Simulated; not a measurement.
# O4Yb2H2, PBE: a self-consistent calculation at fixed positions

Program: an electronic-structure code (development build), plane waves with its own PAW datasets. The cell is strained, with displaced atoms. It was generated, and needn't be a real material.

## Input

Lengths are in Å, energies in eV and positions fractional. Keys for the starting density, mixing and convergence are left out.

```yaml
crystal:
  lattice:
    - [5.993649, -0.015095, 0.033383]
    - [-0.009206, 3.628024, 0.024416]
    - [-1.41811, 0.031114, 4.064998]
  atoms:
    - { symbol: O, position: [0.553241, 0.758631, 0.750823] }
    - { symbol: O, position: [0.428772, 0.249844, 0.257384] }
    - { symbol: Yb, position: [0.200271, 0.763111, 0.317414] }
    - { symbol: Yb, position: [0.793064, 0.229194, 0.704361] }
    - { symbol: O, position: [0.068992, 0.73644, 0.749899] }
    - { symbol: O, position: [0.926412, 0.215773, 0.205556] }
    - { symbol: H, position: [0.57482, 0.730525, 0.006571] }
    - { symbol: H, position: [0.421957, 0.235032, 0.007588] }
kpoints:
  mp_grid: { grid: [3, 5, 5], shift: [0.5, 0.5, 0.0] }
magnetization:
  spin_polarized: false
scf:
  occupations: { method: fermi_dirac }
  lower_state_search: "off"
hamiltonian:
  pseudopotentials: { kind: paw }
  xc: pbe
basis:
  ecutwfc: 420
```

## Result

- Free energy: -29898.5977 eV per cell, -3737.3247 eV per atom (its zero depends on the PAW datasets)
- Energy extrapolated to zero smearing: -29898.3630 eV per cell
- Valence electrons: 74
- k-points at the start of the run: 38
- Spin: not polarised

Electrons near each atom are the smooth valence density's integral over a sphere (radii in Å: O 0.95, Yb 1.40, H 0.66). The spheres may overlap, only waves up to 11 Å⁻¹ are summed, and the values aren't ionic charges.

| Atom | Electrons |
|---|---|
| O 1 | 5.79 |
| O 2 | 5.79 |
| Yb 3 | 22.10 |
| Yb 4 | 22.15 |
| O 5 | 5.63 |
| O 6 | 5.68 |
| H 7 | 0.83 |
| H 8 | 0.84 |

Long-wave Fourier components of the smooth valence density, as the integral over the cell of the density times exp(-iG·r), in electrons:

| h k l | d, Å | Re | Im |
|---|---|---|---|
| 1 0 0 | 5.670 | 10.6 | -0.21 |
| 0 0 1 | 4.073 | -10.6 | 1.05 |
| 1 0 -1 | 3.974 | 29.7 | 3.33 |
| 0 1 0 | 3.628 | 4.75 | 0.18 |
| 1 -1 0 | 3.056 | -30.2 | 0.80 |
| 1 1 0 | 3.055 | 32.9 | 2.06 |
| 1 0 1 | 2.893 | -31.2 | 2.19 |
| 2 0 0 | 2.835 | -14.2 | -0.23 |
| 2 0 -1 | 2.789 | 13.5 | 2.63 |
| 0 1 1 | 2.727 | 11.0 | -3.17 |
| 1 -1 -1 | 2.697 | 21.3 | 4.43 |
| 0 1 -1 | 2.691 | -12.6 | -2.66 |
| 1 1 -1 | 2.662 | -15.7 | -2.06 |
| 1 1 1 | 2.272 | -3.69 | -1.62 |

This state isn't known to be the ground state.
